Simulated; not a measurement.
# Cs2PtCl6, PBE: a self-consistent calculation at fixed positions

Program: an electronic-structure code (development build), plane waves with its own PAW datasets. The cell matches entry 1010402 of the Crystallography Open Database, at 1.015 times its volume per atom.

## Input

Lengths are in Å, energies in eV and positions fractional. Keys for the starting density, mixing and convergence are left out.

```yaml
crystal:
  lattice:
    - [0.0, 5.118443, 5.118443]
    - [5.118443, 0.0, 5.118443]
    - [5.118443, 5.118443, 0.0]
  atoms:
    - { symbol: Cs, position: [0.25, 0.25, 0.25] }
    - { symbol: Cs, position: [0.75, 0.75, 0.75] }
    - { symbol: Pt, position: [0.0, 0.0, 0.0] }
    - { symbol: Cl, position: [0.76, 0.24, 0.24] }
    - { symbol: Cl, position: [0.24, 0.76, 0.24] }
    - { symbol: Cl, position: [0.24, 0.76, 0.76] }
    - { symbol: Cl, position: [0.76, 0.24, 0.76] }
    - { symbol: Cl, position: [0.24, 0.24, 0.76] }
    - { symbol: Cl, position: [0.76, 0.76, 0.24] }
kpoints:
  mp_grid: { grid: [3, 3, 3], shift: [0.0, 0.0, 0.0] }
magnetization:
  spin_polarized: false
scf:
  occupations: { method: fermi_dirac, width: 0.0183 }
  lower_state_search: "off"
hamiltonian:
  pseudopotentials: { kind: paw }
  xc: pbe
basis:
  ecutwfc: 420
```

## Result

- Free energy: -30352.5636 eV per cell, -3372.5071 eV per atom (its zero depends on the PAW datasets)
- Energy extrapolated to zero smearing: -30352.5636 eV per cell
- Valence electrons: 78
- k-points at the start of the run: 4
- Spin: not polarised

Electrons near each atom are the smooth valence density's integral over a sphere (radii in Å: Cs 1.40, Pt 1.40, Cl 1.28). The spheres may overlap, only waves up to 11 Å⁻¹ are summed, and the values aren't ionic charges.

| Atom | Electrons |
|---|---|
| Cs 1 | 6.69 |
| Cs 2 | 6.69 |
| Pt 3 | 16.74 |
| Cl 4 | 6.15 |
| Cl 5 | 6.15 |
| Cl 6 | 6.15 |
| Cl 7 | 6.15 |
| Cl 8 | 6.15 |
| Cl 9 | 6.15 |

Long-wave Fourier components of the smooth valence density, as its integral over the cell times exp(-iG·r), in electrons:

| h k l | d, Å | Re | Im |
|---|---|---|---|
| 0 0 1 | 5.910 | 17.7 | 0.00 |
| 0 1 0 | 5.910 | 17.7 | 0.00 |
| 1 0 0 | 5.910 | 17.7 | 0.00 |
| 1 1 1 | 5.910 | 17.7 | 0.00 |
| 0 1 1 | 5.118 | 14.0 | 0.00 |
| 1 0 1 | 5.118 | 14.0 | 0.00 |
| 1 1 0 | 5.118 | 14.0 | 0.00 |
| 0 1 -1 | 3.619 | 11.8 | 0.00 |
| 1 0 -1 | 3.619 | 11.8 | 0.00 |
| 1 1 2 | 3.619 | 11.8 | 0.00 |
| 1 2 1 | 3.619 | 11.8 | 0.00 |
| 1 -1 0 | 3.619 | 11.8 | 0.00 |
| 2 1 1 | 3.619 | 11.8 | 0.00 |
| 0 1 2 | 3.087 | 10.5 | 0.00 |

This state isn't known to be the ground state.
